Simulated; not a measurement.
# Ni4As4S4, a composed functional: a self-consistent calculation at fixed positions

Program: an electronic-structure code (development build), plane waves with its own PAW datasets. The cell is strained, with displaced atoms. It was generated, and needn't be a real material.

## Input

Lengths are in Å, energies in eV and positions fractional. Keys for the starting density, mixing and convergence are left out.

```yaml
crystal:
  lattice:
    - [5.720223, -0.076511, -0.006032]
    - [-0.076511, 5.661824, -0.016609]
    - [-0.006032, -0.016609, 5.628015]
  atoms:
    - { symbol: Ni, position: [0.982146, 0.00737, 0.015293] }
    - { symbol: Ni, position: [0.534406, 0.033056, 0.463907] }
    - { symbol: Ni, position: [0.461995, 0.511797, 0.011069] }
    - { symbol: Ni, position: [0.008655, 0.49263, 0.499379] }
    - { symbol: As, position: [0.60669, 0.615346, 0.633326] }
    - { symbol: As, position: [0.853416, 0.381979, 0.121442] }
    - { symbol: As, position: [0.129013, 0.885464, 0.394579] }
    - { symbol: As, position: [0.365225, 0.115408, 0.887017] }
    - { symbol: S, position: [0.394747, 0.387134, 0.399684] }
    - { symbol: S, position: [0.132122, 0.615723, 0.891596] }
    - { symbol: S, position: [0.867484, 0.126051, 0.588215] }
    - { symbol: S, position: [0.625544, 0.886285, 0.1117] }
kpoints:
  mp_grid: { grid: [3, 3, 3], shift: [0.0, 0.5, 0.5] }
magnetization:
  spin_polarized: false
scf:
  occupations: { method: fermi_dirac, width: 0.0376 }
  lower_state_search: "off"
hamiltonian:
  pseudopotentials: { kind: paw }
  xc: { exchange: r2scan, correlation: pbe }
basis:
  ecutwfc: 500
```

## Result

- Free energy: -46461.8946 eV per cell, -3871.8245 eV per atom (its zero depends on the PAW datasets)
- Energy extrapolated to zero smearing: -46461.8782 eV per cell
- Valence electrons: 156
- k-points at the start of the run: 14
- Spin: not polarised

Electrons near each atom are the smooth valence density's integral over a sphere (radii in Å: Ni 1.38, As 1.40, S 1.32). The spheres may overlap, only waves up to 11 Å⁻¹ are summed, and the values aren't ionic charges.

| Atom | Electrons |
|---|---|
| Ni 1 | 17.94 |
| Ni 2 | 18.22 |
| Ni 3 | 18.20 |
| Ni 4 | 17.92 |
| As 5 | 14.21 |
| As 6 | 14.11 |
| As 7 | 14.12 |
| As 8 | 14.07 |
| S 9 | 5.65 |
| S 10 | 5.54 |
| S 11 | 5.61 |
| S 12 | 5.58 |

Long-wave Fourier components of the smooth valence density, as the integral over the cell of the density times exp(-iG·r), in electrons:

| h k l | d, Å | Re | Im |
|---|---|---|---|
| 1 0 0 | 5.719 | -1.93 | 0.31 |
| 0 1 0 | 5.660 | -0.35 | -4.12 |
| 0 0 1 | 5.628 | 0.06 | -5.70 |
| 1 -1 0 | 4.078 | -0.63 | -8.44 |
| 1 0 -1 | 4.016 | -3.98 | 9.56 |
| 1 0 1 | 4.007 | 1.60 | -15.5 |
| 0 1 -1 | 4.003 | 2.18 | -6.22 |
| 0 1 1 | 3.979 | -2.08 | -15.2 |
| 1 1 0 | 3.970 | 4.91 | -7.93 |
| 1 -1 1 | 3.307 | 35.1 | 15.9 |
| 1 -1 -1 | 3.298 | 36.5 | -8.44 |
| 1 1 -1 | 3.253 | 30.6 | 5.47 |
| 1 1 1 | 3.235 | 34.9 | -12.2 |
| 2 0 0 | 2.859 | 48.2 | 1.79 |

This state isn't known to be the ground state. Spin polarisation was switched off, and a magnetic state may lie much lower.
